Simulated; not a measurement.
# PHf3In, a composed functional: a self-consistent calculation at fixed positions

Program: an electronic-structure code (development build), plane waves with its own PAW datasets. The cell is a crystal's, with a point defect. It was generated, and needn't be a real material.

## Input

Lengths are in Å, energies in eV and positions fractional. Keys for the starting density, mixing and convergence are left out.

```yaml
crystal:
  lattice:
    - [4.91465, -0.037555, -0.092334]
    - [-0.037555, 4.844199, -0.121013]
    - [-0.092334, -0.121013, 4.634999]
  atoms:
    - { symbol: P, position: [0.53106, 0.507626, 0.523572] }
    - { symbol: Hf, position: [0.521672, 0.464481, 0.995786] }
    - { symbol: Hf, position: [0.989633, 0.48306, 0.515786] }
    - { symbol: Hf, position: [0.498371, 0.058288, 0.497639] }
    - { symbol: In, position: [0.037295, 0.01858, 0.973555] }
kpoints:
  mp_grid: { grid: [4, 4, 4], shift: [0.0, 0.5, 0.0] }
magnetization:
  spin_polarized: false
scf:
  occupations: { method: gaussian, width: 0.0543 }
  lower_state_search: "off"
hamiltonian:
  pseudopotentials: { kind: paw }
  xc:
    exchange: { pbe: { weight: 1.0, kappa: 1.097, mu: 0.2547 } }
    correlation: { pbe: { weight: 1.0, beta: 0.0782 } }
basis:
  ecutwfc: 420
```

## Result

- Free energy: -53705.9398 eV per cell, -10741.1880 eV per atom (its zero depends on the PAW datasets)
- Energy extrapolated to zero smearing: -53705.9359 eV per cell
- Valence electrons: 96
- k-points at the start of the run: 32
- Spin: not polarised

Electrons near each atom are the smooth valence density's integral over a sphere (radii in Å: P 1.39, Hf 1.40, In 1.40). The spheres may overlap, only waves up to 11 Å⁻¹ are summed, and the values aren't ionic charges.

| Atom | Electrons |
|---|---|
| P 1 | 5.98 |
| Hf 2 | 24.25 |
| Hf 3 | 24.06 |
| Hf 4 | 24.19 |
| In 5 | 11.41 |

Long-wave Fourier components of the smooth valence density, as its integral over the cell times exp(-iG·r), in electrons:

| h k l | d, Å | Re | Im |
|---|---|---|---|
| 1 0 0 | 4.911 | -15.2 | 2.48 |
| 0 1 0 | 4.839 | -15.9 | -16.1 |
| 0 0 1 | 4.628 | -14.7 | 4.57 |
| 1 -1 0 | 3.476 | -7.91 | -14.4 |
| 1 0 -1 | 3.436 | -8.15 | -3.52 |
| 0 1 -1 | 3.434 | -7.06 | 5.16 |
| 1 1 0 | 3.418 | -7.13 | 1.54 |
| 1 0 1 | 3.304 | -7.98 | 1.74 |
| 0 1 1 | 3.262 | -6.32 | 1.91 |
| 1 1 -1 | 2.837 | 52.9 | -3.97 |
| 1 -1 1 | 2.792 | 52.7 | -0.54 |
| 1 -1 -1 | 2.767 | 52.0 | -1.34 |
| 1 1 1 | 2.669 | 52.0 | -3.06 |
| 2 0 0 | 2.456 | 50.5 | -4.99 |

This state isn't known to be the ground state.
